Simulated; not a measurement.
# Ca2H2Br2, r2SCAN: a self-consistent calculation at fixed positions

Program: an electronic-structure code (development build), plane waves with its own PAW datasets. The cell is a known structure type with other elements put in, at an estimated volume. It was generated, and needn't be a real material.

## Input

Lengths are in Å, energies in eV and positions fractional. Keys for the starting density, mixing and convergence are left out.

```yaml
crystal:
  lattice:
    - [3.975763, 0.0, 0.0]
    - [0.0, 3.975763, 0.0]
    - [0.0, 0.0, 7.08328]
  atoms:
    - { symbol: Ca, position: [0.0, 0.5, 0.146] }
    - { symbol: Ca, position: [0.5, 0.0, 0.854] }
    - { symbol: H, position: [0.0, 0.0, 0.0] }
    - { symbol: H, position: [0.5, 0.5, 0.0] }
    - { symbol: Br, position: [0.0, 0.5, 0.695] }
    - { symbol: Br, position: [0.5, 0.0, 0.305] }
kpoints:
  mp_grid: { grid: [5, 5, 3], shift: [0.5, 0.5, 0.0] }
magnetization:
  spin_polarized: false
scf:
  occupations: { method: fermi_dirac }
  lower_state_search: "off"
hamiltonian:
  pseudopotentials: { kind: paw }
  xc: r2scan
basis:
  ecutwfc: 500
```

## Result

- Free energy: -9269.7616 eV per cell, -1544.9603 eV per atom (its zero depends on the PAW datasets)
- Energy extrapolated to zero smearing: -9269.7616 eV per cell
- Valence electrons: 36
- k-points at the start of the run: 12
- Spin: not polarised

Electrons near each atom are the smooth valence density's integral over a sphere (radii in Å: Ca 1.40, H 0.66, Br 1.40). The spheres may overlap, only waves up to 11 Å⁻¹ are summed, and the values aren't ionic charges.

| Atom | Electrons |
|---|---|
| Ca 1 | 8.45 |
| Ca 2 | 8.45 |
| H 3 | 0.71 |
| H 4 | 0.71 |
| Br 5 | 6.17 |
| Br 6 | 6.17 |

Long-wave Fourier components of the smooth valence density, as its integral over the cell times exp(-iG·r), in electrons:

| h k l | d, Å | Re | Im |
|---|---|---|---|
| 0 0 1 | 7.083 | 8.48 | 0.00 |
| 0 0 2 | 3.542 | -7.18 | 0.00 |
| 0 1 1 | 3.467 | 0.00 | 2.96 |
| 0 1 -1 | 3.467 | 0.00 | -2.96 |
| 1 0 1 | 3.467 | 0.00 | -2.96 |
| 1 0 -1 | 3.467 | 0.00 | 2.96 |
| 1 1 0 | 2.811 | -14.0 | 0.00 |
| 1 -1 0 | 2.811 | -14.0 | 0.00 |
| 0 1 2 | 2.644 | 0.00 | 12.5 |
| 0 1 -2 | 2.644 | 0.00 | -12.5 |
| 1 0 2 | 2.644 | 0.00 | -12.5 |
| 1 0 -2 | 2.644 | 0.00 | 12.5 |
| 1 1 1 | 2.613 | -3.13 | 0.00 |
| 1 1 -1 | 2.613 | -3.13 | 0.00 |

This state isn't known to be the ground state.
